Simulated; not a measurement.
# Mg3Au3Gd3, revPBE: a self-consistent calculation at fixed positions

Program: an electronic-structure code (development build), plane waves with its own PAW datasets. The cell is strained, with displaced atoms. It was generated, and needn't be a real material.

## Input

Lengths are in Å, energies in eV and positions fractional. Keys for the starting density, mixing and convergence are left out.

```yaml
crystal:
  lattice:
    - [3.728875, 6.476109, 0.004903]
    - [-3.74171, 6.483519, 0.02405]
    - [-0.010448, 0.009122, 4.090592]
  atoms:
    - { symbol: Mg, position: [0.756042, 0.257057, 0.540953] }
    - { symbol: Mg, position: [0.236461, 0.001358, 0.508501] }
    - { symbol: Mg, position: [0.021701, 0.763398, 0.492368] }
    - { symbol: Au, position: [0.012958, 0.988286, 0.987741] }
    - { symbol: Au, position: [0.324771, 0.337358, 0.467284] }
    - { symbol: Au, position: [0.677632, 0.655306, 0.462335] }
    - { symbol: Gd, position: [0.39869, 0.600142, 0.983325] }
    - { symbol: Gd, position: [0.580521, 0.959102, 0.00721] }
    - { symbol: Gd, position: [0.01092, 0.399792, 0.063929] }
kpoints:
  mp_grid: { grid: [3, 3, 5], shift: [0.5, 0.0, 0.5] }
magnetization:
  spin_polarized: false
scf:
  occupations: { method: cold, width: 0.0865 }
  lower_state_search: "off"
hamiltonian:
  pseudopotentials: { kind: paw }
  xc: revpbe
basis:
  ecutwfc: 420
```

## Result

- Free energy: -73258.2600 eV per cell, -8139.8067 eV per atom (its zero depends on the PAW datasets)
- Energy extrapolated to zero smearing: -73258.3082 eV per cell
- Valence electrons: 141
- k-points at the start of the run: 23
- Spin: not polarised

Electrons near each atom are the smooth valence density's integral over a sphere (radii in Å: Mg 1.40, Au 1.40, Gd 1.40). The spheres may overlap, only waves up to 11 Å⁻¹ are summed, and the values aren't ionic charges.

| Atom | Electrons |
|---|---|
| Mg 1 | 9.03 |
| Mg 2 | 9.17 |
| Mg 3 | 9.14 |
| Au 4 | 18.05 |
| Au 5 | 17.96 |
| Au 6 | 18.03 |
| Gd 7 | 15.92 |
| Gd 8 | 15.91 |
| Gd 9 | 15.96 |

Long-wave Fourier components of the smooth valence density, as its integral over the cell times exp(-iG·r), in electrons:

| h k l | d, Å | Re | Im |
|---|---|---|---|
| 1 1 0 | 6.480 | -1.45 | -5.73 |
| 0 1 0 | 6.478 | -2.19 | 4.73 |
| 1 0 0 | 6.467 | 1.22 | -5.31 |
| 0 0 1 | 4.090 | 0.34 | -7.55 |
| 1 2 0 | 3.743 | 15.6 | 7.43 |
| 2 1 0 | 3.736 | 25.4 | -9.00 |
| 1 -1 0 | 3.735 | 18.8 | 9.75 |
| 0 1 1 | 3.469 | 11.4 | 11.4 |
| 1 1 1 | 3.466 | 6.08 | 9.51 |
| 1 0 -1 | 3.460 | 7.64 | -0.04 |
| 1 0 1 | 3.454 | 6.75 | -3.54 |
| 1 1 -1 | 3.452 | 9.62 | -13.5 |
| 0 1 -1 | 3.448 | 13.0 | -1.98 |
| 2 2 0 | 3.240 | 19.9 | 5.18 |

A later search on this cell and these settings reached a state 1.4 meV per atom lower, so the state above isn't the ground state.
